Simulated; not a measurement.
# NaO2Ti, PBE0: a self-consistent calculation at fixed positions

Program: an electronic-structure code (development build), plane waves with its own PAW datasets. The cell is a known structure type with other elements put in, at an estimated volume. It was generated, and needn't be a real material.

## Input

Lengths are in Å, energies in eV and positions fractional. Keys for the starting density, mixing and convergence are left out.

```yaml
crystal:
  lattice:
    - [0.0, 2.79411417, 0.0]
    - [3.22959484, -1.39705709, 0.0]
    - [-0.05469481, 1.39705709, -5.33292988]
  atoms:
    - { symbol: Na, position: [0.5, 0.5, 0.5] }
    - { symbol: O, position: [0.3334, 0.8895, 0.2227] }
    - { symbol: O, position: [0.6666, 0.1105, 0.7773] }
    - { symbol: Ti, position: [0.0, 0.0, 0.0], spin: 1.0 }
kpoints:
  mp_grid: { grid: [7, 6, 4], shift: [0, 0, 0] }
magnetization:
  spin_polarized: true
scf:
  occupations: { method: fermi_dirac }
hamiltonian:
  pseudopotentials: { kind: paw }
  xc: pbe0
basis:
  ecutwfc: 420
```

## Result

- Free energy: -5124.5640 eV per cell, -1281.1410 eV per atom (its zero depends on the PAW datasets)
- Energy extrapolated to zero smearing: -5124.5630 eV per cell
- Valence electrons: 33
- k-points at the start of the run: 86
- Spin: collinear
- Total spin moment of the cell: about 0.7 μB

Electrons near each atom are the smooth valence density's integral over a sphere (radii in Å: Na 1.40, O 0.95, Ti 1.40). The spheres may overlap, only waves up to 11 Å⁻¹ are summed, and the values aren't ionic charges. The spin moments are the program's own, from other spheres that don't overlap.

| Atom | Electrons | Spin moment, μB |
|---|---|---|
| Na 1 | 8.44 | 0.00 |
| O 2 | 5.83 | 0.00 |
| O 3 | 5.83 | 0.00 |
| Ti 4 | 12.15 | 0.36 |

Long-wave Fourier components of the smooth valence density, as its integral over the cell times exp(-iG·r), in electrons:

| h k l | d, Å | Re | Im |
|---|---|---|---|
| 0 0 1 | 5.333 | 3.81 | 0.00 |
| 0 1 0 | 3.229 | 8.05 | 0.00 |
| 0 1 -1 | 2.775 | 8.82 | 0.00 |
| 0 1 1 | 2.750 | 19.7 | 0.00 |
| 0 0 2 | 2.667 | 5.03 | 0.00 |
| 1 0 0 | 2.496 | -4.02 | 0.00 |
| 1 -1 1 | 2.496 | -4.01 | 0.00 |
| 1 0 1 | 2.491 | 4.85 | 0.00 |
| 1 -1 0 | 2.491 | 4.85 | 0.00 |
| 1 0 -1 | 2.084 | 15.5 | 0.00 |
| 1 -1 2 | 2.084 | 15.5 | 0.00 |
| 1 0 2 | 2.076 | 0.69 | 0.00 |
| 1 -1 -1 | 2.076 | 0.69 | 0.00 |
| 0 1 -2 | 2.067 | -6.41 | 0.00 |

This state isn't known to be the ground state. A hybrid can settle in a wrong state on a partly filled d or f shell, so these values are doubtful.
